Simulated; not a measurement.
# As12Ir3, PBE: a self-consistent calculation at fixed positions

Program: an electronic-structure code (development build), plane waves with its own PAW datasets. The cell is a slab in vacuum. It was generated, and needn't be a real material.

## Input

Lengths are in Å, energies in eV and positions fractional. Keys for the starting density, mixing and convergence are left out.

```yaml
crystal:
  lattice:
    - [7.975731, 0.0, 0.0]
    - [-0.005411, -4.997065, 0.0]
    - [0.0, 0.0, 19.447587]
  atoms:
    - { symbol: As, position: [0.109519, 0.758536, 0.022138] }
    - { symbol: As, position: [0.690501, 0.078144, 0.168999] }
    - { symbol: As, position: [0.55138, 0.43791, 0.21182] }
    - { symbol: As, position: [0.907356, 0.140924, 0.327603] }
    - { symbol: Ir, position: [0.200923, 0.95717, 0.143897] }
    - { symbol: Ir, position: [0.625355, 0.904054, 0.053886] }
    - { symbol: As, position: [0.425342, 0.616634, 0.109763] }
    - { symbol: As, position: [0.368796, 0.196322, 0.069894] }
    - { symbol: Ir, position: [0.755821, 0.787463, 0.267405] }
    - { symbol: As, position: [0.319752, 0.117701, 0.238837] }
    - { symbol: As, position: [0.159374, 0.419906, 0.304127] }
    - { symbol: As, position: [0.95006, 0.295904, 0.140042] }
    - { symbol: As, position: [0.864381, 0.55923, 0.045216] }
    - { symbol: As, position: [0.010767, 0.630181, 0.217229] }
    - { symbol: As, position: [0.448124, 0.918677, 0.329044] }
kpoints:
  mp_grid: { grid: [3, 4, 1], shift: [0.5, 0.5, 0.0] }
magnetization:
  spin_polarized: false
scf:
  occupations: { method: fermi_dirac }
  lower_state_search: "off"
hamiltonian:
  pseudopotentials: { kind: paw }
  xc: pbe
basis:
  ecutwfc: 420
```

## Result

- Free energy: -94074.2609 eV per cell, -6271.6174 eV per atom (its zero depends on the PAW datasets)
- Energy extrapolated to zero smearing: -94074.1229 eV per cell
- Valence electrons: 231
- k-points at the start of the run: 6
- Spin: not polarised

Electrons near each atom are the smooth valence density's integral over a sphere (radii in Å: As 1.40, Ir 1.40). The spheres may overlap, only waves up to 11 Å⁻¹ are summed, and the values aren't ionic charges.

| Atom | Electrons |
|---|---|
| As 1 | 14.00 |
| As 2 | 14.41 |
| As 3 | 14.31 |
| As 4 | 13.88 |
| Ir 5 | 16.31 |
| Ir 6 | 15.93 |
| As 7 | 14.41 |
| As 8 | 14.37 |
| Ir 9 | 15.98 |
| As 10 | 14.67 |
| As 11 | 14.18 |
| As 12 | 14.33 |
| As 13 | 14.22 |
| As 14 | 14.45 |
| As 15 | 13.92 |

Long-wave Fourier components of the smooth valence density, as its integral over the cell times exp(-iG·r), in electrons:

| h k l | d, Å | Re | Im |
|---|---|---|---|
| 0 0 1 | 19.448 | 83.4 | -165 |
| 0 0 2 | 9.724 | -46.3 | -66.5 |
| 1 0 0 | 7.976 | 1.30 | -3.56 |
| 1 0 1 | 7.379 | -4.44 | -1.03 |
| 1 0 -1 | 7.379 | -0.58 | -2.68 |
| 0 0 3 | 6.482 | 10.8 | -7.30 |
| 1 0 2 | 6.167 | -2.16 | 8.13 |
| 1 0 -2 | 6.167 | 1.09 | -10.9 |
| 1 0 3 | 5.030 | 4.13 | 8.56 |
| 1 0 -3 | 5.030 | 14.0 | -9.12 |
| 0 1 0 | 4.997 | 16.1 | 6.81 |
| 0 0 4 | 4.862 | 8.54 | -44.6 |
| 0 1 1 | 4.840 | -7.03 | 1.20 |
| 0 1 -1 | 4.840 | 3.81 | 26.6 |

This state isn't known to be the ground state.
